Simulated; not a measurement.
# Cs, PBEsol: a self-consistent calculation at fixed positions

Program: an electronic-structure code (development build), plane waves with its own PAW datasets. The cell matches entry 9012722 of the Crystallography Open Database, at 1.003 times its volume per atom.

## Input

Lengths are in Å, energies in eV and positions fractional. Keys for the starting density, mixing and convergence are left out.

```yaml
crystal:
  lattice:
    - [0.0, 3.2353863, 3.2353863]
    - [3.2353863, 0.0, 3.2353863]
    - [3.2353863, 3.2353863, 0.0]
  atoms:
    - { symbol: Cs, position: [0.0, 0.0, 0.0] }
kpoints:
  mp_grid: { grid: [5, 5, 5], shift: [0.0, 0.0, 0.0] }
magnetization:
  spin_polarized: false
scf:
  occupations: { method: methfessel_paxton, width: 0.2875 }
  lower_state_search: "off"
hamiltonian:
  pseudopotentials: { kind: paw }
  xc: pbesol
basis:
  ecutwfc: 420
```

## Result

- Free energy: -5585.6213 eV per cell, -5585.6213 eV per atom (its zero depends on the PAW datasets)
- Energy extrapolated to zero smearing: -5585.6227 eV per cell
- Valence electrons: 9
- k-points at the start of the run: 10
- Spin: not polarised

Electrons near each atom are the smooth valence density's integral over a sphere (radii in Å: Cs 1.40). The spheres may overlap, only waves up to 11 Å⁻¹ are summed, and the values aren't ionic charges.

| Atom | Electrons |
|---|---|
| Cs 1 | 6.67 |

Long-wave Fourier components of the smooth valence density, as its integral over the cell times exp(-iG·r), in electrons:

| h k l | d, Å | Re | Im |
|---|---|---|---|
| 0 0 1 | 3.736 | 4.22 | 0.00 |
| 0 1 0 | 3.736 | 4.22 | 0.00 |
| 1 0 0 | 3.736 | 4.22 | 0.00 |
| 1 1 1 | 3.736 | 4.22 | 0.00 |
| 0 1 1 | 3.235 | 3.45 | 0.00 |
| 1 0 1 | 3.235 | 3.45 | 0.00 |
| 1 1 0 | 3.235 | 3.45 | 0.00 |
| 0 1 -1 | 2.288 | 1.35 | 0.00 |
| 1 0 -1 | 2.288 | 1.35 | 0.00 |
| 1 1 2 | 2.288 | 1.35 | 0.00 |
| 1 2 1 | 2.288 | 1.35 | 0.00 |
| 1 -1 0 | 2.288 | 1.35 | 0.00 |
| 2 1 1 | 2.288 | 1.35 | 0.00 |
| 1 1 -1 | 1.951 | 0.52 | 0.00 |

This state isn't known to be the ground state.
